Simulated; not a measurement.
# TmSi2Ru2, PBE: a self-consistent calculation at fixed positions

Program: an electronic-structure code (development build), plane waves with its own PAW datasets. The cell matches entry 1538177 of the Crystallography Open Database, at 0.992 times its volume per atom.

## Input

Lengths are in Å, energies in eV and positions fractional. Keys for the starting density, mixing and convergence are left out.

```yaml
crystal:
  lattice:
    - [0.0, 4.131125, 0.0]
    - [4.131125, 0.0, 0.0]
    - [2.065562, 2.065562, -4.721371]
  atoms:
    - { symbol: Tm, position: [0.0, 0.0, 0.0] }
    - { symbol: Si, position: [0.375, 0.375, 0.25] }
    - { symbol: Si, position: [0.625, 0.625, 0.75] }
    - { symbol: Ru, position: [0.75, 0.25, 0.5] }
    - { symbol: Ru, position: [0.25, 0.75, 0.5] }
kpoints:
  mp_grid: { grid: [5, 5, 4], shift: [0.5, 0.5, 0.5] }
magnetization:
  spin_polarized: false
scf:
  occupations: { method: fermi_dirac }
  lower_state_search: "off"
hamiltonian:
  pseudopotentials: { kind: paw }
  xc: pbe
basis:
  ecutwfc: 420
```

## Result

- Free energy: -25944.3032 eV per cell, -5188.8606 eV per atom (its zero depends on the PAW datasets)
- Energy extrapolated to zero smearing: -25944.0711 eV per cell
- Valence electrons: 63
- k-points at the start of the run: 30
- Spin: not polarised

Electrons near each atom are the smooth valence density's integral over a sphere (radii in Å: Tm 1.40, Si 1.40, Ru 1.40). The spheres may overlap, only waves up to 11 Å⁻¹ are summed, and the values aren't ionic charges.

| Atom | Electrons |
|---|---|
| Tm 1 | 20.87 |
| Si 2 | 4.11 |
| Si 3 | 4.11 |
| Ru 4 | 15.52 |
| Ru 5 | 15.52 |

Long-wave Fourier components of the smooth valence density, as its integral over the cell times exp(-iG·r), in electrons:

| h k l | d, Å | Re | Im |
|---|---|---|---|
| 0 0 1 | 4.721 | -6.70 | 0.00 |
| 0 1 0 | 3.785 | 15.1 | 0.00 |
| 0 1 1 | 3.785 | 15.1 | 0.00 |
| 1 0 0 | 3.785 | 15.1 | 0.00 |
| 1 0 1 | 3.785 | 15.1 | 0.00 |
| 1 1 1 | 2.921 | -1.34 | 0.00 |
| 1 -1 0 | 2.921 | -1.34 | 0.00 |
| 0 1 -1 | 2.504 | 14.8 | 0.00 |
| 0 1 2 | 2.504 | 14.8 | 0.00 |
| 1 0 2 | 2.504 | 14.8 | 0.00 |
| 1 0 -1 | 2.504 | 14.8 | 0.00 |
| 1 -1 1 | 2.484 | 29.7 | 0.00 |
| 1 1 0 | 2.484 | 29.7 | 0.00 |
| 1 1 2 | 2.484 | 29.7 | 0.00 |

This state isn't known to be the ground state.
